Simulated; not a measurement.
# MgTl, a composed functional: a self-consistent calculation at fixed positions

Program: an electronic-structure code (development build), plane waves with its own PAW datasets. The cell matches entry 1523145 of the Crystallography Open Database, at 1.019 times its volume per atom.

## Input

Lengths are in Å, energies in eV and positions fractional. Keys for the starting density, mixing and convergence are left out.

```yaml
crystal:
  lattice:
    - [3.65831738, 0.0, 0.0]
    - [0.0, 3.65831738, 0.0]
    - [0.0, 0.0, 3.65831738]
  atoms:
    - { symbol: Mg, position: [0.0, 0.0, 0.0] }
    - { symbol: Tl, position: [0.5, 0.5, 0.5] }
kpoints:
  mp_grid: { grid: [5, 5, 5], shift: [0.5, 0.5, 0.5] }
magnetization:
  spin_polarized: false
scf:
  occupations: { method: gaussian, width: 0.2401 }
  lower_state_search: "off"
hamiltonian:
  pseudopotentials: { kind: paw }
  xc: { exchange: { b88: 0.59, rpw86: 0.41 }, correlation: pbe }
basis:
  ecutwfc: 420
```

## Result

- Free energy: -13432.5352 eV per cell, -6716.2676 eV per atom (its zero depends on the PAW datasets)
- Energy extrapolated to zero smearing: -13432.5143 eV per cell
- Valence electrons: 23
- k-points at the start of the run: 10
- Spin: not polarised

Electrons near each atom are the smooth valence density's integral over a sphere (radii in Å: Mg 1.40, Tl 1.40). The spheres may overlap, only waves up to 11 Å⁻¹ are summed, and the values aren't ionic charges.

| Atom | Electrons |
|---|---|
| Mg 1 | 8.81 |
| Tl 2 | 11.34 |

Long-wave Fourier components of the smooth valence density, as its integral over the cell times exp(-iG·r), in electrons:

| h k l | d, Å | Re | Im |
|---|---|---|---|
| 0 0 1 | 3.658 | -0.69 | 0.00 |
| 0 1 0 | 3.658 | -0.69 | 0.00 |
| 1 0 0 | 3.658 | -0.69 | 0.00 |
| 0 1 1 | 2.587 | 12.3 | 0.00 |
| 0 1 -1 | 2.587 | 12.3 | 0.00 |
| 1 0 1 | 2.587 | 12.3 | 0.00 |
| 1 0 -1 | 2.587 | 12.3 | 0.00 |
| 1 1 0 | 2.587 | 12.3 | 0.00 |
| 1 -1 0 | 2.587 | 12.3 | 0.00 |
| 1 1 1 | 2.112 | 1.78 | 0.00 |
| 1 1 -1 | 2.112 | 1.78 | 0.00 |
| 1 -1 1 | 2.112 | 1.78 | 0.00 |
| 1 -1 -1 | 2.112 | 1.78 | 0.00 |
| 0 0 2 | 1.829 | 8.58 | 0.00 |

This state isn't known to be the ground state.
